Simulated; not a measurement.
# SePr, r2SCAN: a self-consistent calculation at fixed positions

Program: an electronic-structure code (development build), plane waves with its own PAW datasets. The cell is a known structure type with other elements put in, then strained and with its atoms displaced. It was generated, and needn't be a real material.

## Input

Lengths are in Å, energies in eV and positions fractional. Keys for the starting density, mixing and convergence are left out.

```yaml
crystal:
  lattice:
    - [0.052775, 2.931853, 2.912709]
    - [2.934424, 0.033222, 2.932262]
    - [2.934646, 2.951629, 0.033]
  atoms:
    - { symbol: Se, position: [0.485872, 0.469047, 0.517401] }
    - { symbol: Pr, position: [0.016768, 0.071736, 0.936435] }
kpoints:
  mp_grid: { grid: [5, 5, 5], shift: [0.5, 0.0, 0.0] }
magnetization:
  spin_polarized: false
scf:
  occupations: { method: gaussian, width: 0.0487 }
  lower_state_search: standard
hamiltonian:
  pseudopotentials: { kind: paw }
  xc: r2scan
basis:
  ecutwfc: 500
```

## Result

- Free energy: -12428.9186 eV per cell, -6214.4593 eV per atom (its zero depends on the PAW datasets)
- Energy extrapolated to zero smearing: -12428.9104 eV per cell
- Valence electrons: 29
- k-points at the start of the run: 63
- Spin: not polarised

Electrons near each atom are the smooth valence density's integral over a sphere (radii in Å: Se 1.40, Pr 1.40). The spheres may overlap, only waves up to 11 Å⁻¹ are summed, and the values aren't ionic charges.

| Atom | Electrons |
|---|---|
| Se 1 | 15.37 |
| Pr 2 | 10.57 |

Long-wave Fourier components of the smooth valence density, as the integral over the cell of the density times exp(-iG·r), in electrons:

| h k l | d, Å | Re | Im |
|---|---|---|---|
| 1 1 1 | 3.409 | -5.11 | -3.11 |
| 0 1 0 | 3.358 | -5.66 | -5.14 |
| 0 0 1 | 3.358 | -5.68 | 3.84 |
| 1 0 0 | 3.328 | -5.24 | -1.72 |
| 1 0 1 | 2.925 | 15.9 | 1.33 |
| 0 1 1 | 2.907 | 16.0 | 0.63 |
| 1 1 0 | 2.906 | 14.8 | 0.18 |
| 1 1 2 | 2.081 | 10.8 | 1.18 |
| 1 2 1 | 2.074 | 9.72 | 1.38 |
| 2 1 1 | 2.066 | 10.3 | 1.40 |
| 0 1 -1 | 2.057 | 9.36 | 0.43 |
| 1 -1 0 | 2.043 | 10.4 | 0.04 |
| 1 0 -1 | 2.037 | 9.99 | 0.33 |
| 2 1 2 | 1.776 | -5.17 | -0.88 |

This state isn't known to be the ground state. Spin polarisation was switched off, and a magnetic state may lie much lower.
